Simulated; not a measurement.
# P2Cu3K3, revPBE: a self-consistent calculation at fixed positions

Program: an electronic-structure code (development build), plane waves with its own PAW datasets. The cell is strained, with displaced atoms. It was generated, and needn't be a real material.

## Input

Lengths are in Å, energies in eV and positions fractional. Keys for the starting density, mixing and convergence are left out.

```yaml
crystal:
  lattice:
    - [2.887818, 4.989763, 0.024652]
    - [-2.931295, 5.014864, 0.006507]
    - [0.035566, -3.313982, 6.658674]
  atoms:
    - { symbol: P, position: [0.718925, 0.713543, 0.23057] }
    - { symbol: P, position: [0.312106, 0.249827, 0.804351] }
    - { symbol: Cu, position: [0.528004, 0.501823, 0.998851] }
    - { symbol: Cu, position: [0.985141, 0.495656, 0.994199] }
    - { symbol: Cu, position: [0.542264, 0.973059, 0.018067] }
    - { symbol: K, position: [0.482997, 0.461633, 0.490992] }
    - { symbol: K, position: [0.083731, 0.116309, 0.271456] }
    - { symbol: K, position: [0.908735, 0.921699, 0.716064] }
kpoints:
  mp_grid: { grid: [4, 4, 3], shift: [0.5, 0.0, 0.5] }
magnetization:
  spin_polarized: false
scf:
  occupations: { method: fermi_dirac }
  lower_state_search: "off"
hamiltonian:
  pseudopotentials: { kind: paw }
  xc: revpbe
basis:
  ecutwfc: 420
```

## Result

- Free energy: -26027.2047 eV per cell, -3253.4006 eV per atom (its zero depends on the PAW datasets)
- Energy extrapolated to zero smearing: -26027.2044 eV per cell
- Valence electrons: 94
- k-points at the start of the run: 24
- Spin: not polarised

Electrons near each atom are the smooth valence density's integral over a sphere (radii in Å: P 1.39, Cu 1.40, K 1.40). The spheres may overlap, only waves up to 11 Å⁻¹ are summed, and the values aren't ionic charges.

| Atom | Electrons |
|---|---|
| P 1 | 5.02 |
| P 2 | 4.72 |
| Cu 3 | 19.07 |
| Cu 4 | 18.55 |
| Cu 5 | 18.67 |
| K 6 | 7.82 |
| K 7 | 7.87 |
| K 8 | 7.87 |

Long-wave Fourier components of the smooth valence density, as its integral over the cell times exp(-iG·r), in electrons:

| h k l | d, Å | Re | Im |
|---|---|---|---|
| 0 0 1 | 6.669 | 45.2 | -2.00 |
| 0 1 0 | 4.893 | -13.5 | -0.48 |
| 1 0 0 | 4.871 | -13.3 | 8.77 |
| 1 1 -1 | 4.846 | -11.2 | -8.36 |
| 0 1 -1 | 4.512 | -11.9 | 3.95 |
| 1 1 0 | 4.485 | -11.6 | -1.89 |
| 1 0 -1 | 4.465 | -11.5 | 6.71 |
| 1 0 1 | 3.555 | -12.1 | 9.99 |
| 0 1 1 | 3.549 | -13.5 | 2.29 |
| 1 1 -2 | 3.526 | -13.1 | -2.04 |
| 0 0 2 | 3.334 | 36.2 | -1.41 |
| 0 1 -2 | 3.139 | -32.3 | 7.68 |
| 1 1 1 | 3.134 | -31.8 | -3.17 |
| 1 0 -2 | 3.114 | -30.5 | 4.14 |

This state isn't known to be the ground state.
